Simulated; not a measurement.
# In2Sb4S8Ta2, r2SCAN: a self-consistent calculation at fixed positions

Program: an electronic-structure code (development build), plane waves with its own PAW datasets. The cell is a known structure type with other elements put in, then strained and with its atoms displaced. It was generated, and needn't be a real material.

## Input

Lengths are in Å, energies in eV and positions fractional. Keys for the starting density, mixing and convergence are left out.

```yaml
crystal:
  lattice:
    - [0.067512, 3.9665, 0.021984]
    - [9.956833, -1.809064, -0.009811]
    - [-4.582895, 1.844776, -10.039075]
  atoms:
    - { symbol: In, position: [0.119248, 0.889944, 0.556767] }
    - { symbol: In, position: [0.857728, 0.124806, 0.438132] }
    - { symbol: Sb, position: [0.431671, 0.68542, 0.798171] }
    - { symbol: Sb, position: [0.581457, 0.322418, 0.227158] }
    - { symbol: Sb, position: [0.821044, 0.675807, 0.075342] }
    - { symbol: Sb, position: [0.183472, 0.30142, 0.893621] }
    - { symbol: S, position: [0.257393, 0.499716, 0.131324] }
    - { symbol: S, position: [0.828198, 0.485161, 0.853528] }
    - { symbol: S, position: [0.365827, 0.830017, 0.015003] }
    - { symbol: S, position: [0.610042, 0.170873, 0.006544] }
    - { symbol: S, position: [0.016706, 0.862991, 0.773775] }
    - { symbol: S, position: [0.96044, 0.132331, 0.220372] }
    - { symbol: Ta, position: [0.632037, 0.675614, 0.456929] }
    - { symbol: Ta, position: [0.413717, 0.32241, 0.519488] }
    - { symbol: S, position: [0.275101, 0.93116, 0.351601] }
    - { symbol: S, position: [0.662224, 0.076304, 0.657185] }
kpoints:
  mp_grid: { grid: [5, 2, 2], shift: [0.5, 0.0, 0.0] }
magnetization:
  spin_polarized: false
scf:
  occupations: { method: gaussian, width: 0.0443 }
  lower_state_search: "off"
hamiltonian:
  pseudopotentials: { kind: paw }
  xc: r2scan
basis:
  ecutwfc: 500
```

## Result

- Free energy: -64345.5867 eV per cell, -4021.5992 eV per atom (its zero depends on the PAW datasets)
- Energy extrapolated to zero smearing: -64345.5804 eV per cell
- Valence electrons: 160
- k-points at the start of the run: 12
- Spin: not polarised

Electrons near each atom are the smooth valence density's integral over a sphere (radii in Å: In 1.40, Sb 1.40, S 1.32, Ta 1.40). The spheres may overlap, only waves up to 11 Å⁻¹ are summed, and the values aren't ionic charges.

| Atom | Electrons |
|---|---|
| In 1 | 11.72 |
| In 2 | 11.76 |
| Sb 3 | 13.06 |
| Sb 4 | 13.06 |
| Sb 5 | 12.94 |
| Sb 6 | 12.79 |
| S 7 | 5.25 |
| S 8 | 5.35 |
| S 9 | 5.43 |
| S 10 | 5.32 |
| S 11 | 5.21 |
| S 12 | 5.27 |
| Ta 13 | 10.79 |
| Ta 14 | 10.87 |
| S 15 | 5.30 |
| S 16 | 5.27 |

Long-wave Fourier components of the smooth valence density, as its integral over the cell times exp(-iG·r), in electrons:

| h k l | d, Å | Re | Im |
|---|---|---|---|
| 0 0 1 | 10.049 | -2.86 | -0.54 |
| 0 1 0 | 9.076 | -3.42 | -2.06 |
| 0 1 -1 | 8.806 | -7.94 | 2.25 |
| 0 1 1 | 5.662 | -35.9 | 3.91 |
| 0 1 -2 | 5.467 | -2.56 | 6.08 |
| 0 0 2 | 5.024 | 17.5 | 6.95 |
| 0 2 -1 | 4.989 | -4.82 | -2.15 |
| 0 2 0 | 4.538 | -32.0 | -1.35 |
| 0 2 -2 | 4.403 | -10.8 | 3.19 |
| 1 0 0 | 3.898 | -9.21 | 2.63 |
| 1 -1 1 | 3.838 | -21.0 | 3.06 |
| 0 1 2 | 3.778 | 13.1 | 1.42 |
| 1 0 1 | 3.754 | 18.8 | -0.34 |
| 1 -1 0 | 3.730 | 17.7 | -4.28 |

This state isn't known to be the ground state.
